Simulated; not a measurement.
# Sn2O4, r2SCAN: a self-consistent calculation at fixed positions

Program: an electronic-structure code (development build), plane waves with its own PAW datasets. The cell matches entry 1000062 of the Crystallography Open Database, at 1.017 times its volume per atom.

## Input

Lengths are in Å, energies in eV and positions fractional. Keys for the starting density, mixing and convergence are left out.

```yaml
crystal:
  lattice:
    - [4.76502534, 0.0, 0.0]
    - [0.0, 4.76502534, 0.0]
    - [0.0, 0.0, 3.20467565]
  atoms:
    - { symbol: Sn, position: [0.0, 0.0, 0.0] }
    - { symbol: Sn, position: [0.5, 0.5, 0.5] }
    - { symbol: O, position: [0.3071, 0.3071, 0.0] }
    - { symbol: O, position: [0.1929, 0.8071, 0.5] }
    - { symbol: O, position: [0.6929, 0.6929, 0.0] }
    - { symbol: O, position: [0.8071, 0.1929, 0.5] }
kpoints:
  mp_grid: { grid: [4, 4, 6], shift: [0.0, 0.0, 0.5] }
magnetization:
  spin_polarized: false
scf:
  occupations: { method: gaussian, width: 0.0262 }
  lower_state_search: "off"
hamiltonian:
  pseudopotentials: { kind: paw }
  xc: r2scan
basis:
  ecutwfc: 500
```

## Result

- Free energy: -14352.4243 eV per cell, -2392.0707 eV per atom (its zero depends on the PAW datasets)
- Energy extrapolated to zero smearing: -14352.4243 eV per cell
- Valence electrons: 52
- k-points at the start of the run: 18
- Spin: not polarised

Electrons near each atom are the smooth valence density's integral over a sphere (radii in Å: Sn 1.40, O 0.95). The spheres may overlap, only waves up to 11 Å⁻¹ are summed, and the values aren't ionic charges.

| Atom | Electrons |
|---|---|
| Sn 1 | 12.63 |
| Sn 2 | 12.63 |
| O 3 | 5.80 |
| O 4 | 5.80 |
| O 5 | 5.80 |
| O 6 | 5.80 |

Long-wave Fourier components of the smooth valence density, as its integral over the cell times exp(-iG·r), in electrons:

| h k l | d, Å | Re | Im |
|---|---|---|---|
| 1 1 0 | 3.369 | 19.8 | 0.00 |
| 1 -1 0 | 3.369 | 19.8 | 0.00 |
| 0 1 1 | 2.659 | 8.64 | 0.00 |
| 0 1 -1 | 2.659 | 8.64 | 0.00 |
| 1 0 1 | 2.659 | 8.64 | 0.00 |
| 1 0 -1 | 2.659 | 8.64 | 0.00 |
| 0 2 0 | 2.382 | 1.87 | 0.00 |
| 2 0 0 | 2.382 | 1.87 | 0.00 |
| 1 1 1 | 2.322 | -12.9 | 0.00 |
| 1 1 -1 | 2.322 | -12.9 | 0.00 |
| 1 -1 1 | 2.322 | 12.9 | 0.00 |
| 1 -1 -1 | 2.322 | 12.9 | 0.00 |
| 1 2 0 | 2.131 | 8.21 | 0.00 |
| 1 -2 0 | 2.131 | -8.21 | 0.00 |

This state isn't known to be the ground state.
